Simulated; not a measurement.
# Ni4Si2O8, PBE: a self-consistent calculation at fixed positions

Program: an electronic-structure code (development build), plane waves with its own PAW datasets. The cell is strained, with displaced atoms. It was generated, and needn't be a real material.

## Input

Lengths are in Å, energies in eV and positions fractional. Keys for the starting density, mixing and convergence are left out.

```yaml
crystal:
  lattice:
    - [-0.006237, 3.93394, 4.077433]
    - [3.87998, 0.102544, 3.968653]
    - [4.030649, 3.975829, -0.048125]
  atoms:
    - { symbol: Ni, position: [0.510822, 0.491751, 0.49574] }
    - { symbol: Ni, position: [0.982705, 0.497861, 0.511603] }
    - { symbol: Ni, position: [0.502485, 0.49172, 0.003845] }
    - { symbol: Ni, position: [0.514704, 0.983559, 0.499045] }
    - { symbol: Si, position: [0.124732, 0.126344, 0.127052] }
    - { symbol: Si, position: [0.871153, 0.883288, 0.871444] }
    - { symbol: O, position: [0.24161, 0.240735, 0.24504] }
    - { symbol: O, position: [0.234334, 0.754476, 0.756087] }
    - { symbol: O, position: [0.23556, 0.264897, 0.764674] }
    - { symbol: O, position: [0.746753, 0.234798, 0.761356] }
    - { symbol: O, position: [0.781896, 0.247917, 0.240836] }
    - { symbol: O, position: [0.754386, 0.751, 0.756625] }
    - { symbol: O, position: [0.236744, 0.76319, 0.244954] }
    - { symbol: O, position: [0.755461, 0.761348, 0.225771] }
kpoints:
  mp_grid: { grid: [4, 4, 4], shift: [0.5, 0.0, 0.0] }
magnetization:
  spin_polarized: false
scf:
  occupations: { method: fermi_dirac }
  lower_state_search: "off"
hamiltonian:
  pseudopotentials: { kind: paw }
  xc: pbe
basis:
  ecutwfc: 420
```

## Result

- Free energy: -29167.3314 eV per cell, -2083.3808 eV per atom (its zero depends on the PAW datasets)
- Energy extrapolated to zero smearing: -29167.0216 eV per cell
- Valence electrons: 128
- k-points at the start of the run: 32
- Spin: not polarised

Electrons near each atom are the smooth valence density's integral over a sphere (radii in Å: Ni 1.38, Si 1.40, O 0.95). The spheres may overlap, only waves up to 11 Å⁻¹ are summed, and the values aren't ionic charges.

| Atom | Electrons |
|---|---|
| Ni 1 | 18.01 |
| Ni 2 | 18.04 |
| Ni 3 | 17.98 |
| Ni 4 | 17.96 |
| Si 5 | 7.37 |
| Si 6 | 7.05 |
| O 7 | 5.86 |
| O 8 | 5.82 |
| O 9 | 5.80 |
| O 10 | 5.94 |
| O 11 | 5.89 |
| O 12 | 5.84 |
| O 13 | 5.86 |
| O 14 | 5.85 |

Long-wave Fourier components of the smooth valence density, as its integral over the cell times exp(-iG·r), in electrons:

| h k l | d, Å | Re | Im |
|---|---|---|---|
| 0 0 1 | 4.674 | -25.6 | 0.26 |
| 1 0 0 | 4.605 | -25.3 | 4.41 |
| 1 1 1 | 4.602 | 25.4 | 1.11 |
| 0 1 0 | 4.443 | -26.8 | -0.28 |
| 1 1 0 | 4.044 | 0.06 | -1.56 |
| 0 1 1 | 3.954 | -0.06 | -2.69 |
| 1 0 1 | 3.901 | -0.13 | -2.10 |
| 1 0 -1 | 2.885 | 2.05 | -3.72 |
| 2 1 1 | 2.831 | -2.03 | 1.10 |
| 1 1 2 | 2.830 | -1.82 | 0.85 |
| 0 1 -1 | 2.785 | 1.68 | -0.01 |
| 1 2 1 | 2.773 | -1.51 | 3.07 |
| 1 -1 0 | 2.727 | 1.63 | -0.26 |
| 2 1 0 | 2.455 | -24.5 | -3.27 |

This state isn't known to be the ground state.
